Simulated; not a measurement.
# O6Pr2GdRe, r2SCAN: a self-consistent calculation at fixed positions

Program: an electronic-structure code (development build), plane waves with its own PAW datasets. The cell is a slab in vacuum. It was generated, and needn't be a real material.

## Input

Lengths are in Å, energies in eV and positions fractional. Keys for the starting density, mixing and convergence are left out.

```yaml
crystal:
  lattice:
    - [5.890318, 0.0, 0.0]
    - [-2.921638, 9.74619, 0.0]
    - [0.0, 0.0, 18.94631721]
  atoms:
    - { symbol: O, position: [0.418596, 0.960277, 0.51467033] }
    - { symbol: O, position: [0.414582, 0.469589, 0.51470335] }
    - { symbol: O, position: [0.77897, 0.692102, 0.45101782] }
    - { symbol: O, position: [0.774073, 0.193188, 0.45233273] }
    - { symbol: O, position: [0.911055, 0.963998, 0.51473907] }
    - { symbol: O, position: [0.282075, 0.688733, 0.448636] }
    - { symbol: Pr, position: [0.290231, 0.197615, 0.44952564] }
    - { symbol: Pr, position: [0.913824, 0.461018, 0.51754481] }
    - { symbol: Gd, position: [0.731628, 0.095345, 0.551364] }
    - { symbol: Re, position: [0.096005, 0.826498, 0.48290675] }
kpoints:
  mp_grid: { grid: [3, 2, 1], shift: [0.5, 0.5, 0.0] }
magnetization:
  spin_polarized: false
scf:
  occupations: { method: fermi_dirac }
hamiltonian:
  pseudopotentials: { kind: paw }
  xc: r2scan
efield:
  axis: 3
  dipole_correction: true
  amplitude: 0.296
basis:
  ecutwfc: 500
```

## Result

- Free energy: -37519.8348 eV per cell, -3751.9835 eV per atom (its zero depends on the PAW datasets)
- Energy extrapolated to zero smearing: -37519.3749 eV per cell
- Valence electrons: 95
- k-points at the start of the run: 3
- Spin: not polarised

Electrons near each atom are the smooth valence density's integral over a sphere (radii in Å: O 0.95, Pr 1.40, Gd 1.40, Re 1.40). The spheres may overlap, only waves up to 11 Å⁻¹ are summed, and the values aren't ionic charges.

| Atom | Electrons |
|---|---|
| O 1 | 5.64 |
| O 2 | 5.36 |
| O 3 | 5.42 |
| O 4 | 5.57 |
| O 5 | 5.65 |
| O 6 | 5.39 |
| Pr 7 | 10.24 |
| Pr 8 | 10.19 |
| Gd 9 | 16.28 |
| Re 10 | 13.22 |

Long-wave Fourier components of the smooth valence density, as its integral over the cell times exp(-iG·r), in electrons:

| h k l | d, Å | Re | Im |
|---|---|---|---|
| 0 0 1 | 18.946 | -91.0 | -2.55 |
| 0 1 0 | 9.746 | 16.1 | -3.28 |
| 0 0 2 | 9.473 | 79.8 | 4.52 |
| 0 1 1 | 8.667 | -12.2 | 5.11 |
| 0 1 -1 | 8.667 | -18.2 | 0.05 |
| 0 1 2 | 6.793 | 7.13 | -5.32 |
| 0 1 -2 | 6.793 | 18.3 | 3.95 |
| 0 0 3 | 6.315 | -63.8 | -5.49 |
| 1 0 0 | 5.642 | 9.53 | 6.50 |
| 1 -1 0 | 5.635 | -11.8 | -3.40 |
| 1 0 1 | 5.408 | -16.0 | -6.71 |
| 1 0 -1 | 5.408 | -2.80 | -5.23 |
| 1 -1 1 | 5.401 | 6.01 | -0.43 |
| 1 -1 -1 | 5.401 | 16.5 | 7.70 |

This state isn't known to be the ground state.
